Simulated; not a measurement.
# SrNiHFe, LDA: a self-consistent calculation at fixed positions

Program: an electronic-structure code (development build), plane waves with its own PAW datasets. The cell is a known structure type with other elements put in, at an estimated volume. It was generated, and needn't be a real material.

## Input

Lengths are in Å, energies in eV and positions fractional. Keys for the starting density, mixing and convergence are left out.

```yaml
crystal:
  lattice:
    - [4.02195382, 0.0, 0.0]
    - [-2.01097741, 3.48311822, 0.0]
    - [0.0, 0.0, 4.65742397]
  atoms:
    - { symbol: Sr, position: [0.0, 0.0, 0.0] }
    - { symbol: Ni, position: [0.3333, 0.6667, 0.4521], spin: 2, spin_axis: [0.44721, 0.0, 0.89443] }
    - { symbol: H, position: [0.6667, 0.3333, 0.9366] }
    - { symbol: Fe, position: [0.6667, 0.3333, 0.6006], spin: 4, spin_axis: [0.44721, 0.0, -0.89443] }
kpoints:
  mp_grid: { grid: [5, 5, 4], shift: [0.0, 0.0, 0.0] }
magnetization:
  noncollinear: true
  spin_orbit: false
scf:
  occupations: { method: gaussian, width: 0.0153 }
hamiltonian:
  pseudopotentials: { kind: paw }
  xc: lda
basis:
  ecutwfc: 420
```

## Result

- Free energy: -13652.1369 eV per cell, -3413.0342 eV per atom (its zero depends on the PAW datasets)
- Energy extrapolated to zero smearing: -13652.1367 eV per cell
- Valence electrons: 45
- k-points at the start of the run: 33
- Spin: spinor wavefunctions
- Total spin moment of the cell: about (1.8, 0.0, -2.5) μB

Electrons near each atom are the smooth valence density's integral over a sphere (radii in Å: Sr 1.40, Ni 1.38, H 0.66, Fe 1.40). The spheres may overlap, only waves up to 11 Å⁻¹ are summed, and the values aren't ionic charges. The spin moments are the program's own, under a smooth weight round each atom that overlaps its neighbours', so an atom can show some of a neighbour's spin and they needn't add up to the total.

| Atom | Electrons | Spin moment (x, y, z), μB |
|---|---|---|
| Sr 1 | 8.15 | -0.01, 0.00, 0.01 |
| Ni 2 | 17.52 | 0.41, 0.00, -0.56 |
| H 3 | 0.72 | 0.25, 0.00, -0.34 |
| Fe 4 | 15.68 | 1.41, 0.00, -1.91 |

Long-wave Fourier components of the smooth valence density, as its integral over the cell times exp(-iG·r), in electrons:

| h k l | d, Å | Re | Im |
|---|---|---|---|
| 0 0 1 | 4.657 | -18.6 | 3.76 |
| 0 1 0 | 3.483 | -8.33 | 1.23 |
| 1 0 0 | 3.483 | -8.33 | -1.23 |
| 1 -1 0 | 3.483 | -8.34 | 1.23 |
| 0 1 1 | 2.789 | 23.7 | -5.22 |
| 0 1 -1 | 2.789 | 5.37 | -2.34 |
| 1 0 1 | 2.789 | 5.37 | 2.34 |
| 1 0 -1 | 2.789 | 23.7 | 5.22 |
| 1 -1 1 | 2.789 | 23.7 | -5.22 |
| 1 -1 -1 | 2.789 | 5.38 | -2.34 |
| 0 0 2 | 2.329 | 16.1 | -2.10 |
| 1 1 0 | 2.011 | 21.8 | 0.00 |
| 1 -2 0 | 2.011 | 21.8 | 0.00 |
| 2 -1 0 | 2.011 | 21.8 | 0.00 |

This state isn't known to be the ground state.
